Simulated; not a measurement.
# Ir4Sc4Si4, PBE: a self-consistent calculation at fixed positions

Program: an electronic-structure code (development build), plane waves with its own PAW datasets. The cell is a known structure type with other elements put in, then strained and with its atoms displaced. It was generated, and needn't be a real material.

## Input

Lengths are in Å, energies in eV and positions fractional. Keys for the starting density, mixing and convergence are left out.

```yaml
crystal:
  lattice:
    - [6.388568, -0.043589, -0.055317]
    - [-0.027105, 3.92161, -0.00446]
    - [-0.061866, -0.008021, 7.041511]
  atoms:
    - { symbol: Ir, position: [0.333647, 0.249632, 0.431347] }
    - { symbol: Ir, position: [0.153872, 0.749935, 0.940113] }
    - { symbol: Ir, position: [0.834576, 0.259022, 0.064483] }
    - { symbol: Ir, position: [0.670105, 0.733059, 0.562136] }
    - { symbol: Sc, position: [0.999607, 0.239878, 0.691856] }
    - { symbol: Sc, position: [0.504905, 0.741631, 0.194532] }
    - { symbol: Sc, position: [0.492351, 0.27178, 0.816474] }
    - { symbol: Sc, position: [0.009956, 0.749117, 0.313524] }
    - { symbol: Si, position: [0.206449, 0.221275, 0.112672] }
    - { symbol: Si, position: [0.294334, 0.74928, 0.617532] }
    - { symbol: Si, position: [0.708322, 0.245314, 0.388764] }
    - { symbol: Si, position: [0.797948, 0.761412, 0.883931] }
kpoints:
  mp_grid: { grid: [3, 5, 3], shift: [0.5, 0.0, 0.5] }
magnetization:
  spin_polarized: false
scf:
  occupations: { method: fermi_dirac }
  lower_state_search: "off"
hamiltonian:
  pseudopotentials: { kind: paw }
  xc: pbe
basis:
  ecutwfc: 420
```

## Result

- Free energy: -58839.9464 eV per cell, -4903.3289 eV per atom (its zero depends on the PAW datasets)
- Energy extrapolated to zero smearing: -58839.8779 eV per cell
- Valence electrons: 128
- k-points at the start of the run: 23
- Spin: not polarised

Electrons near each atom are the smooth valence density's integral over a sphere (radii in Å: Ir 1.40, Sc 1.40, Si 1.40). The spheres may overlap, only waves up to 11 Å⁻¹ are summed, and the values aren't ionic charges.

| Atom | Electrons |
|---|---|
| Ir 1 | 16.44 |
| Ir 2 | 16.53 |
| Ir 3 | 16.45 |
| Ir 4 | 16.46 |
| Sc 5 | 9.87 |
| Sc 6 | 9.85 |
| Sc 7 | 9.82 |
| Sc 8 | 9.86 |
| Si 9 | 4.36 |
| Si 10 | 4.13 |
| Si 11 | 4.26 |
| Si 12 | 4.34 |

Long-wave Fourier components of the smooth valence density, as its integral over the cell times exp(-iG·r), in electrons:

| h k l | d, Å | Re | Im |
|---|---|---|---|
| 0 0 1 | 7.041 | 0.25 | -0.98 |
| 1 0 0 | 6.387 | 1.49 | 0.02 |
| 1 0 -1 | 4.772 | 15.6 | -0.83 |
| 1 0 1 | 4.690 | 14.3 | 0.89 |
| 0 1 0 | 3.921 | -2.46 | 0.05 |
| 0 0 2 | 3.520 | 11.8 | 1.24 |
| 0 1 -1 | 3.429 | -4.50 | -0.18 |
| 0 1 1 | 3.422 | 4.74 | -1.06 |
| 1 -1 0 | 3.362 | 2.72 | -2.61 |
| 1 1 0 | 3.321 | 1.42 | -0.76 |
| 2 0 0 | 3.194 | 2.22 | -0.88 |
| 1 0 -2 | 3.106 | -20.5 | 1.43 |
| 1 0 2 | 3.061 | 22.2 | 0.43 |
| 1 -1 -1 | 3.043 | -28.7 | -2.14 |

This state isn't known to be the ground state.
